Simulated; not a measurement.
# Ge8Zr4, r2SCAN: a self-consistent calculation at fixed positions

Program: an electronic-structure code (development build), plane waves with its own PAW datasets. The cell is strained, with displaced atoms. It was generated, and needn't be a real material.

## Input

Lengths are in Å, energies in eV and positions fractional. Keys for the starting density, mixing and convergence are left out.

```yaml
crystal:
  lattice:
    - [3.767835, 0.024872, 0.036603]
    - [1.834771, -7.508143, 0.02899]
    - [-0.072652, 0.010736, -7.567393]
  atoms:
    - { symbol: Ge, position: [0.715752, 0.508789, 0.379748] }
    - { symbol: Ge, position: [0.695739, 0.510288, 0.889528] }
    - { symbol: Ge, position: [0.259689, 0.517884, 0.107796] }
    - { symbol: Ge, position: [0.270007, 0.516794, 0.65107] }
    - { symbol: Zr, position: [0.127733, 0.769958, 0.382671] }
    - { symbol: Zr, position: [0.165465, 0.804621, 0.876318] }
    - { symbol: Zr, position: [0.883064, 0.205041, 0.152512] }
    - { symbol: Zr, position: [0.914683, 0.265571, 0.624107] }
    - { symbol: Ge, position: [0.418044, 0.11762, 0.373142] }
    - { symbol: Ge, position: [0.451179, 0.151329, 0.903403] }
    - { symbol: Ge, position: [0.616819, 0.901476, 0.155197] }
    - { symbol: Ge, position: [0.525017, 0.886652, 0.586384] }
kpoints:
  mp_grid: { grid: [5, 3, 3], shift: [0.5, 0.0, 0.0] }
magnetization:
  spin_polarized: false
scf:
  occupations: { method: cold, width: 0.0277 }
  lower_state_search: "off"
hamiltonian:
  pseudopotentials: { kind: paw }
  xc: r2scan
basis:
  ecutwfc: 500
```

## Result

- Free energy: -51206.9180 eV per cell, -4267.2432 eV per atom (its zero depends on the PAW datasets)
- Energy extrapolated to zero smearing: -51206.9181 eV per cell
- Valence electrons: 160
- k-points at the start of the run: 23
- Spin: not polarised

Electrons near each atom are the smooth valence density's integral over a sphere (radii in Å: Ge 1.40, Zr 1.40). The spheres may overlap, only waves up to 11 Å⁻¹ are summed, and the values aren't ionic charges.

| Atom | Electrons |
|---|---|
| Ge 1 | 13.23 |
| Ge 2 | 13.35 |
| Ge 3 | 13.19 |
| Ge 4 | 13.35 |
| Zr 5 | 10.33 |
| Zr 6 | 10.02 |
| Zr 7 | 10.28 |
| Zr 8 | 10.15 |
| Ge 9 | 13.45 |
| Ge 10 | 13.11 |
| Ge 11 | 13.32 |
| Ge 12 | 13.30 |

Long-wave Fourier components of the smooth valence density, as the integral over the cell of the density times exp(-iG·r), in electrons:

| h k l | d, Å | Re | Im |
|---|---|---|---|
| 0 0 1 | 7.566 | -0.92 | -5.05 |
| 0 1 0 | 7.520 | -7.54 | 0.89 |
| 0 1 -1 | 5.342 | -2.67 | 4.92 |
| 0 1 1 | 5.326 | -1.56 | -12.9 |
| 0 0 2 | 3.783 | 4.42 | 2.38 |
| 0 2 0 | 3.760 | 18.7 | -3.35 |
| 1 0 0 | 3.666 | -25.7 | -3.33 |
| 1 1 0 | 3.643 | -7.69 | -0.23 |
| 0 1 -2 | 3.384 | -1.11 | 1.28 |
| 0 1 2 | 3.376 | 2.25 | 0.90 |
| 0 2 -1 | 3.371 | 6.44 | -3.79 |
| 0 2 1 | 3.363 | -2.32 | -8.56 |
| 1 0 -1 | 3.322 | -8.10 | 1.51 |
| 1 1 -1 | 3.308 | 2.21 | 4.60 |

This state isn't known to be the ground state.
